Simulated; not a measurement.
# S2KCo2, a composed functional: a self-consistent calculation at fixed positions

Program: an electronic-structure code (development build), plane waves with its own PAW datasets. The cell is a known structure type with other elements put in, then strained and with its atoms displaced. It was generated, and needn't be a real material.

## Input

Lengths are in Å, energies in eV and positions fractional. Keys for the starting density, mixing and convergence are left out.

```yaml
crystal:
  lattice:
    - [0.007217, 3.775193, 0.044562]
    - [3.689537, 0.007217, 0.057406]
    - [1.751244, 1.815805, -6.69322]
  atoms:
    - { symbol: S, position: [0.35698, 0.371096, 0.291509] }
    - { symbol: S, position: [0.640106, 0.656314, 0.688777] }
    - { symbol: K, position: [0.968506, 0.940137, 0.004552] }
    - { symbol: Co, position: [0.674352, 0.308314, 0.506599], spin: 3.0 }
    - { symbol: Co, position: [0.242498, 0.699164, 0.516043], spin: 3.0 }
kpoints:
  mp_grid: { grid: [5, 5, 3], shift: [0, 0, 0] }
magnetization:
  spin_polarized: true
scf:
  occupations: { method: fermi_dirac, width: 0.0173 }
hamiltonian:
  pseudopotentials: { kind: paw }
  xc: { exchange: pbesol, correlation: pbesol, exx: { coeff: 0.183 } }
basis:
  ecutwfc: 420
```

## Result

- Free energy: -13498.9076 eV per cell, -2699.7815 eV per atom (its zero depends on the PAW datasets)
- Energy extrapolated to zero smearing: -13498.9076 eV per cell
- Valence electrons: 55
- k-points at the start of the run: 38
- Spin: collinear
- Total spin moment of the cell: about 4.5 μB

Electrons near each atom are the smooth valence density's integral over a sphere (radii in Å: S 1.32, K 1.40, Co 1.39). The spheres may overlap, only waves up to 11 Å⁻¹ are summed, and the values aren't ionic charges. The spin moments are the program's own, from other spheres that don't overlap.

| Atom | Electrons | Spin moment, μB |
|---|---|---|
| S 1 | 5.56 | 0.10 |
| S 2 | 5.81 | 0.12 |
| K 3 | 7.85 | 0.01 |
| Co 4 | 17.26 | 1.95 |
| Co 5 | 17.12 | 2.00 |

Long-wave Fourier components of the smooth valence density, as its integral over the cell times exp(-iG·r), in electrons:

| h k l | d, Å | Re | Im |
|---|---|---|---|
| 0 0 1 | 6.740 | -27.1 | 1.79 |
| 1 0 0 | 3.656 | -4.34 | -0.43 |
| 1 0 1 | 3.613 | 8.54 | 2.01 |
| 0 1 0 | 3.585 | -8.07 | 2.70 |
| 0 1 1 | 3.531 | 10.1 | 1.30 |
| 0 0 2 | 3.370 | 26.6 | -4.71 |
| 1 0 -1 | 2.923 | 13.8 | 2.40 |
| 0 1 -1 | 2.894 | 18.0 | 1.71 |
| 1 0 2 | 2.858 | 2.72 | 0.52 |
| 0 1 2 | 2.810 | 2.14 | 2.83 |
| 1 1 1 | 2.642 | -15.1 | -1.68 |
| 1 -1 0 | 2.634 | -10.5 | -5.98 |
| 1 1 0 | 2.492 | 24.5 | 7.57 |
| 1 -1 1 | 2.457 | 21.1 | 2.97 |

This state isn't known to be the ground state.
